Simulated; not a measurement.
# ClMg, a composed functional: a self-consistent calculation at fixed positions

Program: an electronic-structure code (development build), plane waves with its own PAW datasets. The cell is a known structure type with other elements put in, then strained and with its atoms displaced. It was generated, and needn't be a real material.

## Input

Lengths are in Å, energies in eV and positions fractional. Keys for the starting density, mixing and convergence are left out.

```yaml
crystal:
  lattice:
    - [-0.00144, 2.716111, 2.694723]
    - [2.690467, -0.005008, 2.698292]
    - [2.674959, 2.704171, 0.0105]
  atoms:
    - { symbol: Cl, position: [0.541546, 0.527942, 0.498501] }
    - { symbol: Mg, position: [0.039177, 0.011943, 0.929205] }
kpoints:
  mp_grid: { grid: [6, 6, 6], shift: [0.0, 0.5, 0.5] }
magnetization:
  spin_polarized: false
scf:
  occupations: { method: fermi_dirac }
  lower_state_search: "off"
hamiltonian:
  pseudopotentials: { kind: paw }
  xc: { exchange: { pbe: 0.52, rpbe: 0.48 }, correlation: lyp }
basis:
  ecutwfc: 420
```

## Result

- Free energy: -3009.5515 eV per cell, -1504.7758 eV per atom (its zero depends on the PAW datasets)
- Energy extrapolated to zero smearing: -3009.5311 eV per cell
- Valence electrons: 17
- k-points at the start of the run: 108
- Spin: not polarised

Electrons near each atom are the smooth valence density's integral over a sphere (radii in Å: Cl 1.28, Mg 1.40). The spheres may overlap, only waves up to 11 Å⁻¹ are summed, and the values aren't ionic charges.

| Atom | Electrons |
|---|---|
| Cl 1 | 6.32 |
| Mg 2 | 9.00 |

Long-wave Fourier components of the smooth valence density, as its integral over the cell times exp(-iG·r), in electrons:

| h k l | d, Å | Re | Im |
|---|---|---|---|
| 0 1 0 | 3.122 | 3.55 | 0.10 |
| 1 0 0 | 3.116 | 3.43 | -0.81 |
| 1 1 1 | 3.114 | 3.80 | 2.40 |
| 0 0 1 | 3.098 | 2.83 | 3.05 |
| 1 0 1 | 2.713 | 9.59 | 0.54 |
| 1 1 0 | 2.691 | 9.13 | -3.41 |
| 0 1 1 | 2.683 | 9.24 | 1.89 |
| 1 -1 0 | 1.914 | 6.69 | -1.05 |
| 2 1 1 | 1.913 | 6.46 | -1.44 |
| 0 1 -1 | 1.908 | 6.00 | -2.99 |
| 1 2 1 | 1.905 | 6.52 | -0.39 |
| 1 1 2 | 1.902 | 5.73 | 2.52 |
| 1 0 -1 | 1.895 | 5.37 | -3.84 |
| 2 0 1 | 1.636 | 4.51 | -0.01 |

This state isn't known to be the ground state.
